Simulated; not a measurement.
# Ag2F8Au2, a composed functional: a self-consistent calculation at fixed positions

Program: an electronic-structure code (development build), plane waves with its own PAW datasets. The cell is a known structure type with other elements put in, at an estimated volume, with no exact symmetry. It was generated, and needn't be a real material.

## Input

Lengths are in Å, energies in eV and positions fractional. Keys for the starting density, mixing and convergence are left out.

```yaml
crystal:
  lattice:
    - [-0.02359499, 5.55296507, -0.01216069]
    - [5.72499558, -0.02359499, -0.16488923]
    - [3.0046935, 2.77604186, -5.43622764]
  atoms:
    - { symbol: Ag, position: [0.251078, 0.23195, 0.527806] }
    - { symbol: Ag, position: [0.760482, 0.735853, 0.504065] }
    - { symbol: F, position: [0.524571, 0.010672, 0.278446] }
    - { symbol: F, position: [0.030983, 0.215478, 0.23839] }
    - { symbol: F, position: [0.220157, 0.712537, 0.2228] }
    - { symbol: F, position: [0.679649, 0.537325, 0.248361] }
    - { symbol: F, position: [0.929029, 0.801094, 0.759932] }
    - { symbol: F, position: [0.428609, 0.950576, 0.76908] }
    - { symbol: F, position: [0.286816, 0.442602, 0.738403] }
    - { symbol: F, position: [0.784594, 0.310606, 0.759201] }
    - { symbol: Au, position: [0.491574, 0.008582, 0.989335] }
    - { symbol: Au, position: [0.020889, 0.503224, 0.968048] }
kpoints:
  mp_grid: { grid: [4, 4, 4], shift: [0.0, 0.0, 0.5] }
magnetization:
  spin_polarized: false
scf:
  occupations: { method: fermi_dirac, width: 0.0125 }
  lower_state_search: "off"
hamiltonian:
  pseudopotentials: { kind: paw }
  xc:
    exchange: { pbe: { weight: 1.0, kappa: 1.185, mu: 0.2311 } }
    correlation: { pbe: { weight: 1.0, beta: 0.0641 } }
basis:
  ecutwfc: 420
```

## Result

- Free energy: -48048.6472 eV per cell, -4004.0539 eV per atom (its zero depends on the PAW datasets)
- Energy extrapolated to zero smearing: -48048.6472 eV per cell
- Valence electrons: 132
- k-points at the start of the run: 32
- Spin: not polarised

Electrons near each atom are the smooth valence density's integral over a sphere (radii in Å: Ag 1.40, F 0.96, Au 1.40). The spheres may overlap, only waves up to 11 Å⁻¹ are summed, and the values aren't ionic charges.

| Atom | Electrons |
|---|---|
| Ag 1 | 17.83 |
| Ag 2 | 17.80 |
| F 3 | 6.66 |
| F 4 | 6.76 |
| F 5 | 6.81 |
| F 6 | 6.63 |
| F 7 | 6.75 |
| F 8 | 6.78 |
| F 9 | 6.77 |
| F 10 | 6.78 |
| Au 11 | 18.75 |
| Au 12 | 18.50 |

Long-wave Fourier components of the smooth valence density, as the integral over the cell of the density times exp(-iG·r), in electrons:

| h k l | d, Å | Re | Im |
|---|---|---|---|
| 0 0 1 | 5.341 | 0.31 | 7.48 |
| 0 1 1 | 5.166 | 3.21 | -1.70 |
| 1 0 1 | 4.936 | 2.44 | -0.06 |
| 0 1 0 | 4.924 | 0.15 | 0.39 |
| 1 0 0 | 4.918 | -0.87 | -3.54 |
| 1 -1 0 | 4.001 | -8.72 | -3.55 |
| 1 1 1 | 3.966 | -9.17 | -5.61 |
| 1 -1 -1 | 3.260 | -54.0 | 2.60 |
| 1 1 2 | 3.252 | -49.9 | -1.57 |
| 1 -1 1 | 3.147 | -47.4 | 3.82 |
| 1 1 0 | 3.120 | -49.6 | -3.35 |
| 0 1 2 | 3.104 | -1.74 | 0.70 |
| 1 0 2 | 3.004 | -5.31 | -1.26 |
| 1 0 -1 | 2.991 | -1.30 | -5.60 |

This state isn't known to be the ground state.
